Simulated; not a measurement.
# In6N6, a composed functional: a self-consistent calculation at fixed positions

Program: an electronic-structure code (development build), plane waves with its own PAW datasets. The cell is a slab in vacuum. It was generated, and needn't be a real material.

## Input

Lengths are in Å, energies in eV and positions fractional. Keys for the starting density, mixing and convergence are left out.

```yaml
crystal:
  lattice:
    - [6.708101, 0.0, 0.0]
    - [-0.920278, 3.436302, 0.0]
    - [0.0, 0.0, 20.833634]
  atoms:
    - { symbol: In, position: [0.10725, 0.524263, 0.047143] }
    - { symbol: In, position: [0.310196, 0.180571, 0.186782] }
    - { symbol: In, position: [0.54157, 0.727077, 0.315601] }
    - { symbol: In, position: [0.560847, 0.27257, 0.037503] }
    - { symbol: In, position: [0.784433, 0.829558, 0.157588] }
    - { symbol: In, position: [0.002872, 0.482476, 0.298228] }
    - { symbol: "N", position: [0.800348, 0.407414, 0.096415] }
    - { symbol: "N", position: [0.021594, 0.969796, 0.226372] }
    - { symbol: "N", position: [0.261565, 0.660642, 0.363158] }
    - { symbol: "N", position: [0.246437, 0.088059, 0.079285] }
    - { symbol: "N", position: [0.486489, 0.697981, 0.211912] }
    - { symbol: "N", position: [0.698175, 0.329392, 0.340282] }
kpoints:
  mp_grid: { grid: [3, 5, 1], shift: [0.5, 0.0, 0.0] }
magnetization:
  spin_polarized: false
scf:
  occupations: { method: fermi_dirac }
  lower_state_search: "off"
hamiltonian:
  pseudopotentials: { kind: paw }
  xc: { exchange: slater, correlation: lyp }
basis:
  ecutwfc: 420
```

## Result

- Free energy: -34585.6537 eV per cell, -2882.1378 eV per atom (its zero depends on the PAW datasets)
- Energy extrapolated to zero smearing: -34585.5083 eV per cell
- Valence electrons: 108
- k-points at the start of the run: 8
- Spin: not polarised

Electrons near each atom are the smooth valence density's integral over a sphere (radii in Å: In 1.40, N 1.02). The spheres may overlap, only waves up to 11 Å⁻¹ are summed, and the values aren't ionic charges.

| Atom | Electrons |
|---|---|
| In 1 | 11.61 |
| In 2 | 11.83 |
| In 3 | 11.84 |
| In 4 | 11.64 |
| In 5 | 11.78 |
| In 6 | 11.57 |
| N 7 | 4.86 |
| N 8 | 4.74 |
| N 9 | 4.42 |
| N 10 | 4.76 |
| N 11 | 4.76 |
| N 12 | 4.64 |

Long-wave Fourier components of the smooth valence density, as its integral over the cell times exp(-iG·r), in electrons:

| h k l | d, Å | Re | Im |
|---|---|---|---|
| 0 0 1 | 20.834 | 32.0 | -76.1 |
| 0 0 2 | 10.417 | -18.1 | -19.5 |
| 0 0 3 | 6.944 | 16.4 | -7.88 |
| 1 0 0 | 6.480 | -3.39 | -1.03 |
| 1 0 1 | 6.187 | 1.23 | -0.21 |
| 1 0 -1 | 6.187 | 0.34 | -3.10 |
| 1 0 2 | 5.502 | -1.88 | -5.33 |
| 1 0 -2 | 5.502 | -0.07 | 1.22 |
| 0 0 4 | 5.208 | -0.32 | -25.7 |
| 1 0 3 | 4.738 | -2.48 | 0.55 |
| 1 0 -3 | 4.738 | -3.80 | -0.84 |
| 0 0 5 | 4.167 | -2.69 | -1.32 |
| 1 0 4 | 4.060 | 4.31 | -9.43 |
| 1 0 -4 | 4.060 | -1.54 | -4.56 |

This state isn't known to be the ground state.
